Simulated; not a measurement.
# SrBiCs2Cl6, revPBE: a self-consistent calculation at fixed positions

Program: an electronic-structure code (development build), plane waves with its own PAW datasets. The cell is a known structure type with other elements put in, at an estimated volume, with no exact symmetry. It was generated, and needn't be a real material.

## Input

Lengths are in Å, energies in eV and positions fractional. Keys for the starting density, mixing and convergence are left out.

```yaml
crystal:
  lattice:
    - [-0.00673188, 5.63873825, 5.56348489]
    - [5.45196051, 0.08785819, 5.46889483]
    - [5.55916238, 5.65135005, -0.01934369]
  atoms:
    - { symbol: Sr, position: [0.948624, 0.001859, 0.000107] }
    - { symbol: Bi, position: [0.472181, 0.524221, 0.473129] }
    - { symbol: Cs, position: [0.224107, 0.264768, 0.258966] }
    - { symbol: Cs, position: [0.771332, 0.759698, 0.743171] }
    - { symbol: Cl, position: [0.722995, 0.292898, 0.252707] }
    - { symbol: Cl, position: [0.260924, 0.718287, 0.282872] }
    - { symbol: Cl, position: [0.237853, 0.758858, 0.747942] }
    - { symbol: Cl, position: [0.783377, 0.203018, 0.747182] }
    - { symbol: Cl, position: [0.255036, 0.246889, 0.742291] }
    - { symbol: Cl, position: [0.73107, 0.754141, 0.279052] }
kpoints:
  mp_grid: { grid: [3, 3, 3], shift: [0.0, 0.0, 0.0] }
magnetization:
  spin_polarized: false
scf:
  occupations: { method: fermi_dirac }
  lower_state_search: "off"
hamiltonian:
  pseudopotentials: { kind: paw }
  xc: revpbe
basis:
  ecutwfc: 420
```

## Result

- Free energy: -33819.2387 eV per cell, -3381.9239 eV per atom (its zero depends on the PAW datasets)
- Energy extrapolated to zero smearing: -33819.1695 eV per cell
- Valence electrons: 85
- k-points at the start of the run: 14
- Spin: not polarised

Electrons near each atom are the smooth valence density's integral over a sphere (radii in Å: Sr 1.40, Bi 1.40, Cs 1.40, Cl 1.28). The spheres may overlap, only waves up to 11 Å⁻¹ are summed, and the values aren't ionic charges.

| Atom | Electrons |
|---|---|
| Sr 1 | 8.25 |
| Bi 2 | 12.94 |
| Cs 3 | 6.69 |
| Cs 4 | 6.69 |
| Cl 5 | 6.29 |
| Cl 6 | 6.39 |
| Cl 7 | 6.26 |
| Cl 8 | 6.34 |
| Cl 9 | 6.24 |
| Cl 10 | 6.30 |

Long-wave Fourier components of the smooth valence density, as its integral over the cell times exp(-iG·r), in electrons:

| h k l | d, Å | Re | Im |
|---|---|---|---|
| 0 0 1 | 6.456 | -8.06 | -1.66 |
| 1 0 0 | 6.437 | -3.43 | 0.16 |
| 1 1 1 | 6.425 | -7.10 | 0.26 |
| 0 1 0 | 6.291 | -5.03 | 2.09 |
| 1 0 1 | 5.600 | 18.2 | 10.2 |
| 1 1 0 | 5.525 | 18.3 | 3.66 |
| 0 1 1 | 5.507 | 18.6 | 4.00 |
| 1 1 2 | 3.963 | 14.8 | 4.96 |
| 2 1 1 | 3.960 | 13.6 | 8.55 |
| 1 0 -1 | 3.942 | 15.1 | -0.49 |
| 0 1 -1 | 3.906 | 15.3 | -9.14 |
| 1 -1 0 | 3.891 | 15.7 | 7.34 |
| 1 2 1 | 3.860 | 14.8 | 5.46 |
| 2 1 2 | 3.391 | -0.46 | -1.75 |

This state isn't known to be the ground state.
